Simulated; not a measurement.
# Al2Ag2, r2SCAN: a self-consistent calculation at fixed positions

Program: an electronic-structure code (development build), plane waves with its own PAW datasets. The cell is disordered. It was generated, and needn't be a real material.

## Input

Lengths are in Å, energies in eV and positions fractional. Keys for the starting density, mixing and convergence are left out.

```yaml
crystal:
  lattice:
    - [3.93125, 0.553971, 1.042345]
    - [0.178101, 4.3581, 0.751698]
    - [0.705142, 0.944489, 4.43856]
  atoms:
    - { symbol: Al, position: [0.014072, 0.870988, 0.82903] }
    - { symbol: Al, position: [0.273858, 0.305878, 0.863459] }
    - { symbol: Ag, position: [0.408843, 0.583508, 0.212537] }
    - { symbol: Ag, position: [0.687342, 0.946336, 0.424557] }
kpoints:
  mp_grid: { grid: [5, 5, 5], shift: [0.0, 0.0, 0.0] }
magnetization:
  spin_polarized: false
scf:
  occupations: { method: fermi_dirac, width: 0.0117 }
  lower_state_search: "off"
hamiltonian:
  pseudopotentials: { kind: paw }
  xc: r2scan
basis:
  ecutwfc: 500
```

## Result

- Free energy: -16287.7838 eV per cell, -4071.9460 eV per atom (its zero depends on the PAW datasets)
- Energy extrapolated to zero smearing: -16287.7835 eV per cell
- Valence electrons: 44
- k-points at the start of the run: 63
- Spin: not polarised

Electrons near each atom are the smooth valence density's integral over a sphere (radii in Å: Al 1.40, Ag 1.40). The spheres may overlap, only waves up to 11 Å⁻¹ are summed, and the values aren't ionic charges.

| Atom | Electrons |
|---|---|
| Al 1 | 2.34 |
| Al 2 | 2.15 |
| Ag 3 | 18.23 |
| Ag 4 | 18.24 |

Long-wave Fourier components of the smooth valence density, as its integral over the cell times exp(-iG·r), in electrons:

| h k l | d, Å | Re | Im |
|---|---|---|---|
| 0 1 0 | 4.097 | 1.59 | 12.3 |
| 0 0 1 | 3.950 | -8.43 | -19.3 |
| 1 0 0 | 3.716 | -16.7 | 4.41 |
| 0 1 1 | 3.445 | -5.45 | 3.35 |
| 1 0 1 | 3.423 | 1.58 | 0.68 |
| 1 1 1 | 3.219 | 15.4 | -17.1 |
| 1 1 0 | 2.852 | 3.98 | 10.0 |
| 1 -1 0 | 2.663 | 4.91 | 21.5 |
| 0 1 -1 | 2.476 | -17.9 | -6.31 |
| 1 0 -1 | 2.308 | 2.47 | -19.3 |
| 1 -1 1 | 2.274 | 14.4 | -10.7 |
| 1 1 2 | 2.246 | -17.8 | -5.73 |
| 1 -1 -1 | 2.147 | -10.6 | -2.22 |
| 0 2 1 | 2.115 | -9.84 | -14.4 |

This state isn't known to be the ground state.
